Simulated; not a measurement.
# Ag2Si2Eu, LDA: a self-consistent calculation at fixed positions

Program: an electronic-structure code (development build), plane waves with its own PAW datasets. The cell is a known structure type with other elements put in, at an estimated volume. It was generated, and needn't be a real material.

## Input

Lengths are in Å, energies in eV and positions fractional. Keys for the starting density, mixing and convergence are left out.

```yaml
crystal:
  lattice:
    - [0.0, 4.275132, 0.0]
    - [4.275132, 0.0, 0.0]
    - [2.137566, 2.137566, -5.29539]
  atoms:
    - { symbol: Ag, position: [0.75, 0.25, 0.5] }
    - { symbol: Ag, position: [0.25, 0.75, 0.5] }
    - { symbol: Si, position: [0.378, 0.378, 0.244] }
    - { symbol: Si, position: [0.622, 0.622, 0.756] }
    - { symbol: Eu, position: [0.0, 0.0, 0.0] }
kpoints:
  mp_grid: { grid: [5, 5, 4], shift: [0.0, 0.0, 0.0] }
magnetization:
  spin_polarized: false
scf:
  occupations: { method: fermi_dirac }
  lower_state_search: "off"
hamiltonian:
  pseudopotentials: { kind: paw }
  xc: lda
basis:
  ecutwfc: 420
```

## Result

- Free energy: -24695.1069 eV per cell, -4939.0214 eV per atom (its zero depends on the PAW datasets)
- Energy extrapolated to zero smearing: -24694.6602 eV per cell
- Valence electrons: 63
- k-points at the start of the run: 33
- Spin: not polarised

Electrons near each atom are the smooth valence density's integral over a sphere (radii in Å: Ag 1.40, Si 1.40, Eu 1.40). The spheres may overlap, only waves up to 11 Å⁻¹ are summed, and the values aren't ionic charges.

| Atom | Electrons |
|---|---|
| Ag 1 | 18.32 |
| Ag 2 | 18.32 |
| Si 3 | 3.40 |
| Si 4 | 3.40 |
| Eu 5 | 14.70 |

Long-wave Fourier components of the smooth valence density, as the integral over the cell of the density times exp(-iG·r), in electrons:

| h k l | d, Å | Re | Im |
|---|---|---|---|
| 0 0 1 | 5.295 | -19.0 | 0.00 |
| 0 1 0 | 3.964 | 9.03 | 0.00 |
| 0 1 1 | 3.964 | 9.03 | 0.00 |
| 1 0 0 | 3.964 | 9.03 | 0.00 |
| 1 0 1 | 3.964 | 9.03 | 0.00 |
| 1 1 1 | 3.023 | -13.6 | 0.00 |
| 1 -1 0 | 3.023 | -13.6 | 0.00 |
| 0 1 2 | 2.722 | 9.76 | 0.00 |
| 0 1 -1 | 2.722 | 9.76 | 0.00 |
| 1 0 2 | 2.722 | 9.76 | 0.00 |
| 1 0 -1 | 2.722 | 9.76 | 0.00 |
| 0 0 2 | 2.648 | 29.8 | 0.00 |
| 1 1 0 | 2.625 | 31.0 | 0.00 |
| 1 1 2 | 2.625 | 31.0 | 0.00 |

This state isn't known to be the ground state. Spin polarisation was switched off, and a magnetic state may lie much lower.
